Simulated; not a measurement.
# CBr4, Hartree-Fock: a self-consistent calculation at fixed positions

Program: an electronic-structure code (development build), plane waves with its own PAW datasets. The system is an isolated atom, molecule or cluster in a periodic box.

## Input

Lengths are in Å, energies in eV and positions fractional. Keys for the starting density, mixing and convergence are left out.

```yaml
crystal:
  lattice:
    - [14.782259, 0.0, 0.0]
    - [0.0, 14.804213, 0.0]
    - [0.0, 0.0, 14.524153]
  atoms:
    - { symbol: C, position: [0.512543142, 0.512423321, 0.46062465] }
    - { symbol: Br, position: [0.39306967, 0.541300911, 0.400054835] }
    - { symbol: Br, position: [0.60693033, 0.607513232, 0.431820794] }
    - { symbol: Br, position: [0.49852178, 0.521346758, 0.599945165] }
    - { symbol: Br, position: [0.55132258, 0.392486768, 0.421362963] }
kpoints:
  mp_grid: { grid: [1, 1, 1], shift: [0, 0, 0] }
magnetization:
  spin_polarized: false
scf:
  occupations: { method: fermi_dirac }
hamiltonian:
  pseudopotentials: { kind: paw }
  xc: hf
basis:
  ecutwfc: 420
```

## Result

- Free energy: -11219.2169 eV per cell, -2243.8434 eV per atom (its zero depends on the PAW datasets)
- Valence electrons: 32
- k-points at the start of the run: 1
- Spin: not polarised

Electrons near each atom are the smooth valence density's integral over a sphere (radii in Å: C 1.06, Br 1.40). The spheres may overlap, only waves up to 11 Å⁻¹ are summed, and the values aren't ionic charges.

| Atom | Electrons |
|---|---|
| C 1 | 3.60 |
| Br 2 | 6.08 |
| Br 3 | 6.08 |
| Br 4 | 6.07 |
| Br 5 | 6.15 |

Long-wave Fourier components of the smooth valence density, as its integral over the cell times exp(-iG·r), in electrons:

| h k l | d, Å | Re | Im |
|---|---|---|---|
| 0 1 0 | 14.804 | -27.6 | 2.94 |
| 1 0 0 | 14.782 | -27.5 | 2.36 |
| 0 0 1 | 14.524 | -26.7 | -6.89 |
| 1 1 0 | 10.460 | 23.6 | -2.95 |
| 1 -1 0 | 10.460 | 24.1 | 0.71 |
| 0 1 1 | 10.368 | 23.3 | 2.86 |
| 0 1 -1 | 10.368 | 22.6 | -7.78 |
| 1 0 1 | 10.360 | 23.4 | 2.69 |
| 1 0 -1 | 10.360 | 22.6 | -7.53 |
| 1 1 1 | 8.488 | -19.3 | -1.13 |
| 1 1 -1 | 8.488 | -19.7 | 6.79 |
| 1 -1 1 | 8.488 | -20.2 | -3.88 |
| 1 -1 -1 | 8.488 | -20.1 | 3.49 |
| 0 2 0 | 7.402 | 17.1 | -5.07 |

This state isn't known to be the ground state.
